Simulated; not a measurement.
# P4Cu8PtF, r2SCAN: a self-consistent calculation at fixed positions

Program: an electronic-structure code (development build), plane waves with its own PAW datasets. The cell is a crystal's, with a point defect. It was generated, and needn't be a real material.

## Input

Lengths are in Å, energies in eV and positions fractional. Keys for the starting density, mixing and convergence are left out.

```yaml
crystal:
  lattice:
    - [0.022896, -0.000495, 3.846136]
    - [5.035587, -5.221281, 1.953807]
    - [4.971877, 5.180467, -1.893631]
  atoms:
    - { symbol: P, position: [0.408137, 0.810894, 0.658334] }
    - { symbol: P, position: [0.23096, 0.333883, 0.808754] }
    - { symbol: P, position: [0.607833, 0.203526, 0.332638] }
    - { symbol: P, position: [0.763763, 0.664011, 0.193804] }
    - { symbol: Cu, position: [0.697922, 0.558649, 0.88492] }
    - { symbol: Cu, position: [0.201533, 0.107834, 0.576211] }
    - { symbol: Cu, position: [0.333499, 0.430153, 0.118856] }
    - { symbol: Cu, position: [0.750811, 0.913568, 0.425556] }
    - { symbol: Cu, position: [0.384092, 0.654711, 0.383728] }
    - { symbol: Cu, position: [0.96936, 0.634168, 0.642357] }
    - { symbol: Cu, position: [0.636749, 0.33596, 0.619166] }
    - { symbol: Cu, position: [0.993177, 0.381543, 0.346051] }
    - { symbol: Pt, position: [0.017721, 0.000445, 0.003405] }
    - { symbol: F, position: [0.367269, 0.161276, 0.986274] }
kpoints:
  mp_grid: { grid: [5, 3, 3], shift: [0.5, 0.5, 0.0] }
magnetization:
  spin_polarized: false
scf:
  occupations: { method: fermi_dirac, width: 0.0715 }
  lower_state_search: "off"
hamiltonian:
  pseudopotentials: { kind: paw }
  xc: r2scan
total_charge: 2
basis:
  ecutwfc: 500
```

## Result

- Free energy: -69452.1251 eV per cell, -4960.8661 eV per atom (its zero depends on the PAW datasets)
- Energy extrapolated to zero smearing: -69452.0496 eV per cell
- Valence electrons: 195
- k-points at the start of the run: 23
- Spin: not polarised

Electrons near each atom are the smooth valence density's integral over a sphere (radii in Å: P 1.39, Cu 1.40, Pt 1.40, F 0.96). The spheres may overlap, only waves up to 11 Å⁻¹ are summed, and the values aren't ionic charges.

| Atom | Electrons |
|---|---|
| P 1 | 4.66 |
| P 2 | 4.94 |
| P 3 | 4.75 |
| P 4 | 4.53 |
| Cu 5 | 18.57 |
| Cu 6 | 18.73 |
| Cu 7 | 18.75 |
| Cu 8 | 18.59 |
| Cu 9 | 18.80 |
| Cu 10 | 18.66 |
| Cu 11 | 18.80 |
| Cu 12 | 18.79 |
| Pt 13 | 16.53 |
| F 14 | 6.76 |

Long-wave Fourier components of the smooth valence density, as its integral over the cell times exp(-iG·r), in electrons:

| h k l | d, Å | Re | Im |
|---|---|---|---|
| 0 1 0 | 7.240 | -29.8 | -8.26 |
| 0 0 1 | 7.183 | -31.8 | -0.64 |
| 0 1 -1 | 5.200 | -4.79 | -7.49 |
| 0 1 1 | 5.003 | -4.29 | -4.05 |
| 0 2 0 | 3.620 | 22.6 | -5.60 |
| 1 1 -1 | 3.607 | -5.95 | 3.36 |
| 1 0 0 | 3.607 | 6.25 | 1.72 |
| 1 1 0 | 3.604 | -1.96 | -4.62 |
| 0 0 2 | 3.591 | 27.6 | -0.65 |
| 1 0 -1 | 3.576 | 9.52 | -11.9 |
| 0 2 -1 | 3.284 | -1.61 | 3.03 |
| 0 1 -2 | 3.268 | 55.7 | -2.38 |
| 0 2 1 | 3.184 | 53.7 | -6.13 |
| 0 1 2 | 3.169 | 7.10 | -4.44 |

This state isn't known to be the ground state.
